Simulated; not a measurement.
# NaScSe2, PBEsol with spin-orbit coupling: a self-consistent calculation at fixed positions

Program: an electronic-structure code (development build), plane waves with its own PAW datasets. The cell is a known structure type with other elements put in, at an estimated volume, with no exact symmetry. It was generated, and needn't be a real material.

## Input

Lengths are in Å, energies in eV and positions fractional. Keys for the starting density, mixing and convergence are left out.

```yaml
crystal:
  lattice:
    - [1.90672244, 3.35067549, -0.06146286]
    - [-1.94718224, 3.37403556, -0.01741427]
    - [-0.06409585, -2.32177531, 6.90464738]
  atoms:
    - { symbol: Na, position: [0.002815, 0.016507, 0.963944] }
    - { symbol: Sc, position: [0.560081, 0.504884, 0.507733] }
    - { symbol: Se, position: [0.2107, 0.244645, 0.706916] }
    - { symbol: Se, position: [0.751355, 0.811419, 0.262556] }
kpoints:
  mp_grid: { grid: [6, 5, 3], shift: [0.5, 0.5, 0.0] }
magnetization:
  noncollinear: true
  spin_orbit: true
scf:
  occupations: { method: fermi_dirac }
hamiltonian:
  pseudopotentials: { kind: paw_fr }
  xc: pbesol
basis:
  ecutwfc: 420
```

## Result

- Free energy: -14441.8570 eV per cell, -3610.4643 eV per atom (its zero depends on the PAW datasets)
- Energy extrapolated to zero smearing: -14441.8568 eV per cell
- Valence electrons: 52
- k-points at the start of the run: 45
- Spin: spinor wavefunctions, with every site's spin moment under 0.01 μB

Electrons near each atom are the smooth valence density's integral over a sphere (radii in Å: Na 1.40, Sc 1.40, Se 1.40). The spheres may overlap, only waves up to 11 Å⁻¹ are summed, and the values aren't ionic charges.

| Atom | Electrons |
|---|---|
| Na 1 | 8.31 |
| Sc 2 | 9.63 |
| Se 3 | 15.26 |
| Se 4 | 15.05 |

Long-wave Fourier components of the smooth valence density, as its integral over the cell times exp(-iG·r), in electrons:

| h k l | d, Å | Re | Im |
|---|---|---|---|
| 0 0 1 | 6.876 | -6.63 | 1.76 |
| 0 0 2 | 3.438 | -8.69 | -1.85 |
| 1 1 -1 | 3.330 | -3.63 | 0.65 |
| 0 1 0 | 3.322 | 4.87 | -1.40 |
| 1 0 0 | 3.267 | 3.59 | 2.70 |
| 1 0 -1 | 3.194 | -9.88 | -4.37 |
| 0 1 -1 | 3.188 | -8.85 | 4.03 |
| 1 1 0 | 3.174 | -8.57 | -2.25 |
| 1 1 -2 | 2.847 | 31.7 | -10.6 |
| 0 1 1 | 2.826 | 31.7 | -1.22 |
| 1 0 1 | 2.755 | 30.7 | 3.14 |
| 1 0 -2 | 2.630 | 4.60 | -1.55 |
| 0 1 -2 | 2.595 | 2.38 | -4.66 |
| 1 1 1 | 2.576 | 10.9 | 3.44 |

This state isn't known to be the ground state.
